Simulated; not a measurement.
# S2, PBE: a self-consistent calculation at fixed positions

Program: an electronic-structure code (development build), plane waves with its own PAW datasets. The system is an isolated atom, molecule or cluster in a periodic box.

## Input

Lengths are in Å, energies in eV and positions fractional. Keys for the starting density, mixing and convergence are left out.

```yaml
crystal:
  lattice:
    - [9.823018, 0.0, 0.0]
    - [0.0, 5.68827, 0.0]
    - [0.0, 0.0, 8.715573]
  atoms:
    - { symbol: S, position: [0.676505, 0.441337, 0.674143] }
    - { symbol: S, position: [0.730323, 0.471621, 0.422162] }
kpoints:
  mp_grid: { grid: [1, 1, 1], shift: [0.0, 0.0, 0.0] }
magnetization:
  spin_polarized: false
scf:
  occupations: { method: fermi_dirac }
  lower_state_search: "off"
hamiltonian:
  pseudopotentials: { kind: paw }
  xc: pbe
basis:
  ecutwfc: 420
```

## Result

- Free energy: -1801.4803 eV per cell, -900.7401 eV per atom (its zero depends on the PAW datasets)
- Energy extrapolated to zero smearing: -1801.3418 eV per cell
- Valence electrons: 12
- k-points at the start of the run: 1
- Spin: not polarised

Electrons near each atom are the smooth valence density's integral over a sphere (radii in Å: S 1.32). The spheres may overlap, only waves up to 11 Å⁻¹ are summed, and the values aren't ionic charges.

| Atom | Electrons |
|---|---|
| S 1 | 4.90 |
| S 2 | 4.90 |

Long-wave Fourier components of the smooth valence density, as its integral over the cell times exp(-iG·r), in electrons:

| h k l | d, Å | Re | Im |
|---|---|---|---|
| 1 0 0 | 9.823 | -3.13 | 10.4 |
| 0 0 1 | 8.716 | -7.31 | 2.28 |
| 1 0 1 | 6.519 | -0.08 | -8.08 |
| 1 0 -1 | 6.519 | 3.24 | -4.79 |
| 0 1 0 | 5.688 | -8.94 | -2.51 |
| 1 1 0 | 4.923 | 4.44 | -6.99 |
| 1 -1 0 | 4.923 | 0.16 | -8.54 |
| 2 0 0 | 4.912 | -6.70 | -4.44 |
| 0 1 1 | 4.763 | 6.49 | -0.19 |
| 0 1 -1 | 4.763 | 4.52 | 2.94 |
| 1 1 1 | 4.286 | -1.74 | 6.46 |
| 1 1 -1 | 4.286 | -2.98 | 2.52 |
| 1 -1 1 | 4.286 | 1.64 | 5.64 |
| 1 -1 -1 | 4.286 | -1.61 | 4.82 |

This state isn't known to be the ground state.
